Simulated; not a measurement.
# Co2N4C2, PBE: a self-consistent calculation at fixed positions

Program: an electronic-structure code (development build), plane waves with its own PAW datasets. The cell is strained, with displaced atoms. It was generated, and needn't be a real material.

## Input

Lengths are in Å, energies in eV and positions fractional. Keys for the starting density, mixing and convergence are left out.

```yaml
crystal:
  lattice:
    - [1.561813, 2.636265, -0.029878]
    - [-1.53232, 2.619237, 0.01831]
    - [-0.140835, -0.01952, 9.446414]
  atoms:
    - { symbol: Co, position: [0.98435, 0.991319, 0.502112] }
    - { symbol: Co, position: [0.004483, 0.977684, 0.004546] }
    - { symbol: "N", position: [0.670418, 0.655846, 0.379732] }
    - { symbol: "N", position: [0.296235, 0.314658, 0.888549] }
    - { symbol: "N", position: [0.665078, 0.690694, 0.11886] }
    - { symbol: "N", position: [0.305286, 0.349019, 0.622898] }
    - { symbol: C, position: [0.671913, 0.646769, 0.255249] }
    - { symbol: C, position: [0.356371, 0.297555, 0.761676] }
kpoints:
  mp_grid: { grid: [7, 7, 2], shift: [0.0, 0.5, 0.0] }
magnetization:
  spin_polarized: false
scf:
  occupations: { method: fermi_dirac }
  lower_state_search: "off"
hamiltonian:
  pseudopotentials: { kind: paw }
  xc: pbe
basis:
  ecutwfc: 420
```

## Result

- Free energy: -12286.9161 eV per cell, -1535.8645 eV per atom (its zero depends on the PAW datasets)
- Energy extrapolated to zero smearing: -12286.8495 eV per cell
- Valence electrons: 62
- k-points at the start of the run: 50
- Spin: not polarised

Electrons near each atom are the smooth valence density's integral over a sphere (radii in Å: Co 1.39, N 1.02, C 1.06). The spheres may overlap, only waves up to 11 Å⁻¹ are summed, and the values aren't ionic charges.

| Atom | Electrons |
|---|---|
| Co 1 | 16.84 |
| Co 2 | 17.03 |
| N 3 | 5.46 |
| N 4 | 5.39 |
| N 5 | 5.24 |
| N 6 | 5.15 |
| C 7 | 5.25 |
| C 8 | 5.03 |

Long-wave Fourier components of the smooth valence density, as the integral over the cell of the density times exp(-iG·r), in electrons:

| h k l | d, Å | Re | Im |
|---|---|---|---|
| 0 0 1 | 9.443 | 0.40 | -0.36 |
| 0 0 2 | 4.721 | 25.0 | -0.69 |
| 0 0 3 | 3.148 | 0.39 | -0.39 |
| 1 0 0 | 2.679 | 16.6 | 0.55 |
| 0 1 0 | 2.653 | 15.9 | 2.11 |
| 1 1 0 | 2.628 | 14.1 | 2.27 |
| 1 0 -1 | 2.596 | -10.3 | -2.20 |
| 0 1 1 | 2.570 | 10.7 | 0.96 |
| 1 0 1 | 2.558 | 10.1 | -1.53 |
| 0 1 -1 | 2.538 | -9.31 | 0.37 |
| 1 1 -1 | 2.534 | 8.31 | 0.49 |
| 1 1 1 | 2.529 | -9.98 | -1.23 |
| 0 0 4 | 2.361 | 14.3 | -1.93 |
| 1 0 -2 | 2.359 | 23.0 | 1.31 |

This state isn't known to be the ground state. Spin polarisation was switched off, and a magnetic state may lie much lower.
